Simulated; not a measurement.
# Al2C2Mg, a composed functional: a self-consistent calculation at fixed positions

Program: an electronic-structure code (development build), plane waves with its own PAW datasets. The cell is strained, with displaced atoms. It was generated, and needn't be a real material.

## Input

Lengths are in Å, energies in eV and positions fractional. Keys for the starting density, mixing and convergence are left out.

```yaml
crystal:
  lattice:
    - [3.315072, -0.036619, 0.007738]
    - [-1.689249, 2.935561, -0.040831]
    - [0.013329, -0.073517, 5.950309]
  atoms:
    - { symbol: Al, position: [0.329061, 0.631985, 0.376626] }
    - { symbol: Al, position: [0.670752, 0.34383, 0.639983] }
    - { symbol: C, position: [0.346838, 0.710031, 0.7429] }
    - { symbol: C, position: [0.637648, 0.307598, 0.255816] }
    - { symbol: Mg, position: [0.014736, 0.020969, 0.98996] }
kpoints:
  mp_grid: { grid: [6, 6, 3], shift: [0.5, 0.5, 0.0] }
magnetization:
  spin_polarized: false
scf:
  occupations: { method: fermi_dirac }
  lower_state_search: "off"
hamiltonian:
  pseudopotentials: { kind: paw }
  xc: { exchange: r2scan, correlation: pbe }
basis:
  ecutwfc: 500
```

## Result

- Free energy: -3511.4524 eV per cell, -702.2905 eV per atom (its zero depends on the PAW datasets)
- Energy extrapolated to zero smearing: -3511.4523 eV per cell
- Valence electrons: 24
- k-points at the start of the run: 54
- Spin: not polarised

Electrons near each atom are the smooth valence density's integral over a sphere (radii in Å: Al 1.40, C 1.06, Mg 1.40). The spheres may overlap, only waves up to 11 Å⁻¹ are summed, and the values aren't ionic charges.

| Atom | Electrons |
|---|---|
| Al 1 | 2.94 |
| Al 2 | 3.01 |
| C 3 | 3.99 |
| C 4 | 3.89 |
| Mg 5 | 9.07 |

Long-wave Fourier components of the smooth valence density, as its integral over the cell times exp(-iG·r), in electrons:

| h k l | d, Å | Re | Im |
|---|---|---|---|
| 0 0 1 | 5.949 | 5.91 | 0.65 |
| 0 0 2 | 2.974 | 1.83 | 0.88 |
| 0 1 0 | 2.916 | 4.89 | -0.85 |
| 1 -1 0 | 2.909 | 3.83 | 0.00 |
| 1 0 0 | 2.855 | 3.58 | -0.81 |
| 0 1 -1 | 2.645 | 10.7 | -1.56 |
| 1 -1 1 | 2.630 | 3.72 | 0.24 |
| 1 -1 -1 | 2.597 | 10.0 | 0.25 |
| 0 1 1 | 2.593 | 3.14 | -0.24 |
| 1 0 -1 | 2.583 | 3.81 | -1.14 |
| 1 0 1 | 2.565 | 9.86 | -0.03 |
| 0 1 -2 | 2.109 | 6.18 | -1.60 |
| 1 -1 2 | 2.097 | 7.65 | 1.17 |
| 1 0 -2 | 2.069 | 7.60 | -1.19 |

This state isn't known to be the ground state.
